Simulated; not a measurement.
# Na2N2O6, r2SCAN: a self-consistent calculation at fixed positions

Program: an electronic-structure code (development build), plane waves with its own PAW datasets. The cell matches entry 9007561 of the Crystallography Open Database, at 1.017 times its volume per atom.

## Input

Lengths are in Å, energies in eV and positions fractional. Keys for the starting density, mixing and convergence are left out.

```yaml
crystal:
  lattice:
    - [2.54944929, 1.47192228, 5.63862755]
    - [-2.54944929, 1.47192228, 5.63862755]
    - [0.0, -2.94385463, 5.63862755]
  atoms:
    - { symbol: Na, position: [0.0, 0.0, 0.0] }
    - { symbol: Na, position: [0.5, 0.5, 0.5] }
    - { symbol: "N", position: [0.25, 0.25, 0.25] }
    - { symbol: "N", position: [0.75, 0.75, 0.75] }
    - { symbol: O, position: [0.4979, 0.0021, 0.25] }
    - { symbol: O, position: [0.25, 0.4979, 0.0021] }
    - { symbol: O, position: [0.0021, 0.25, 0.4979] }
    - { symbol: O, position: [0.5021, 0.9979, 0.75] }
    - { symbol: O, position: [0.75, 0.5021, 0.9979] }
    - { symbol: O, position: [0.9979, 0.75, 0.5021] }
kpoints:
  mp_grid: { grid: [4, 4, 4], shift: [0.0, 0.0, 0.0] }
magnetization:
  spin_polarized: false
scf:
  occupations: { method: fermi_dirac }
  lower_state_search: "off"
hamiltonian:
  pseudopotentials: { kind: paw }
  xc: r2scan
basis:
  ecutwfc: 500
```

## Result

- Free energy: -7152.7153 eV per cell, -715.2715 eV per atom (its zero depends on the PAW datasets)
- Energy extrapolated to zero smearing: -7152.7153 eV per cell
- Valence electrons: 64
- k-points at the start of the run: 13
- Spin: not polarised

Electrons near each atom are the smooth valence density's integral over a sphere (radii in Å: Na 1.40, N 1.02, O 0.95). The spheres may overlap, only waves up to 11 Å⁻¹ are summed, and the values aren't ionic charges.

| Atom | Electrons |
|---|---|
| Na 1 | 8.32 |
| Na 2 | 8.32 |
| N 3 | 6.60 |
| N 4 | 6.60 |
| O 5 | 5.98 |
| O 6 | 5.98 |
| O 7 | 5.98 |
| O 8 | 5.98 |
| O 9 | 5.98 |
| O 10 | 5.98 |

Long-wave Fourier components of the smooth valence density, as its integral over the cell times exp(-iG·r), in electrons:

| h k l | d, Å | Re | Im |
|---|---|---|---|
| 1 0 1 | 3.914 | -2.67 | 0.00 |
| 0 1 1 | 3.914 | -2.67 | 0.00 |
| 1 1 0 | 3.914 | -2.67 | 0.00 |
| 1 1 2 | 3.054 | 28.4 | 0.00 |
| 2 1 1 | 3.054 | 28.4 | 0.00 |
| 1 2 1 | 3.054 | 28.4 | 0.00 |
| 2 2 2 | 2.819 | -18.1 | 0.00 |
| 0 1 -1 | 2.549 | 9.55 | 0.00 |
| 1 0 -1 | 2.549 | 9.55 | 0.00 |
| 1 -1 0 | 2.549 | 9.55 | 0.00 |
| 1 0 2 | 2.323 | 14.1 | 0.00 |
| 0 1 2 | 2.323 | -14.1 | 0.00 |
| 2 0 1 | 2.323 | -14.1 | 0.00 |
| 2 1 0 | 2.323 | 14.1 | 0.00 |

This state isn't known to be the ground state.
